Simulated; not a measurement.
# Eu2Yb2Cu2Se6, PBE: a self-consistent calculation at fixed positions

Program: an electronic-structure code (development build), plane waves with its own PAW datasets. The cell is a slab in vacuum. It was generated, and needn't be a real material.

## Input

Lengths are in Å, energies in eV and positions fractional. Keys for the starting density, mixing and convergence are left out.

```yaml
crystal:
  lattice:
    - [6.932662, 0.0, 0.0]
    - [-1.128022, -3.809285, 0.0]
    - [0.0, 0.0, 22.171]
  atoms:
    - { symbol: Eu, position: [0.514988, 0.261802, 0.044758] }
    - { symbol: Eu, position: [0.50661, 0.719622, 0.268963] }
    - { symbol: Yb, position: [0.005367, 0.948321, 0.151954] }
    - { symbol: Yb, position: [0.01887, 0.006477, 0.394762] }
    - { symbol: Cu, position: [0.076658, 0.518997, 0.045714] }
    - { symbol: Cu, position: [0.930064, 0.486688, 0.270492] }
    - { symbol: Se, position: [0.281133, 0.651028, 0.13228] }
    - { symbol: Se, position: [0.729818, 0.369227, 0.351534] }
    - { symbol: Se, position: [0.710441, 0.335925, 0.188258] }
    - { symbol: Se, position: [0.265287, 0.620963, 0.413364] }
    - { symbol: Se, position: [0.856003, 0.926894, 0.040575] }
    - { symbol: Se, position: [0.120912, 0.040759, 0.269626] }
kpoints:
  mp_grid: { grid: [3, 5, 1], shift: [0.0, 0.0, 0.0] }
magnetization:
  spin_polarized: false
scf:
  occupations: { method: fermi_dirac }
  lower_state_search: "off"
hamiltonian:
  pseudopotentials: { kind: paw }
  xc: pbe
basis:
  ecutwfc: 420
```

## Result

- Free energy: -91187.6257 eV per cell, -7598.9688 eV per atom (its zero depends on the PAW datasets)
- Energy extrapolated to zero smearing: -91186.5874 eV per cell
- Valence electrons: 216
- k-points at the start of the run: 8
- Spin: not polarised

Electrons near each atom are the smooth valence density's integral over a sphere (radii in Å: Eu 1.40, Yb 1.40, Cu 1.40, Se 1.40). The spheres may overlap, only waves up to 11 Å⁻¹ are summed, and the values aren't ionic charges.

| Atom | Electrons |
|---|---|
| Eu 1 | 14.70 |
| Eu 2 | 14.65 |
| Yb 3 | 22.24 |
| Yb 4 | 22.10 |
| Cu 5 | 18.51 |
| Cu 6 | 19.02 |
| Se 7 | 15.18 |
| Se 8 | 15.17 |
| Se 9 | 15.17 |
| Se 10 | 15.08 |
| Se 11 | 15.17 |
| Se 12 | 15.30 |

Long-wave Fourier components of the smooth valence density, as the integral over the cell of the density times exp(-iG·r), in electrons:

| h k l | d, Å | Re | Im |
|---|---|---|---|
| 0 0 1 | 22.171 | 31.8 | -147 |
| 0 0 2 | 11.085 | -17.7 | -11.1 |
| 0 0 3 | 7.390 | 26.9 | -40.1 |
| 1 0 0 | 6.647 | 56.0 | -0.91 |
| 1 0 1 | 6.367 | 6.68 | -31.8 |
| 1 0 -1 | 6.367 | -0.29 | 43.9 |
| 1 0 2 | 5.701 | -3.30 | -13.2 |
| 1 0 -2 | 5.701 | -0.85 | -14.6 |
| 0 0 4 | 5.543 | -8.06 | -18.5 |
| 1 0 3 | 4.942 | -16.8 | -4.69 |
| 1 0 -3 | 4.942 | 25.3 | 31.2 |
| 0 0 5 | 4.434 | 22.2 | -29.3 |
| 1 0 4 | 4.257 | -0.82 | 15.7 |
| 1 0 -4 | 4.257 | -23.6 | 11.2 |

This state isn't known to be the ground state. Spin polarisation was switched off, and a magnetic state may lie much lower.
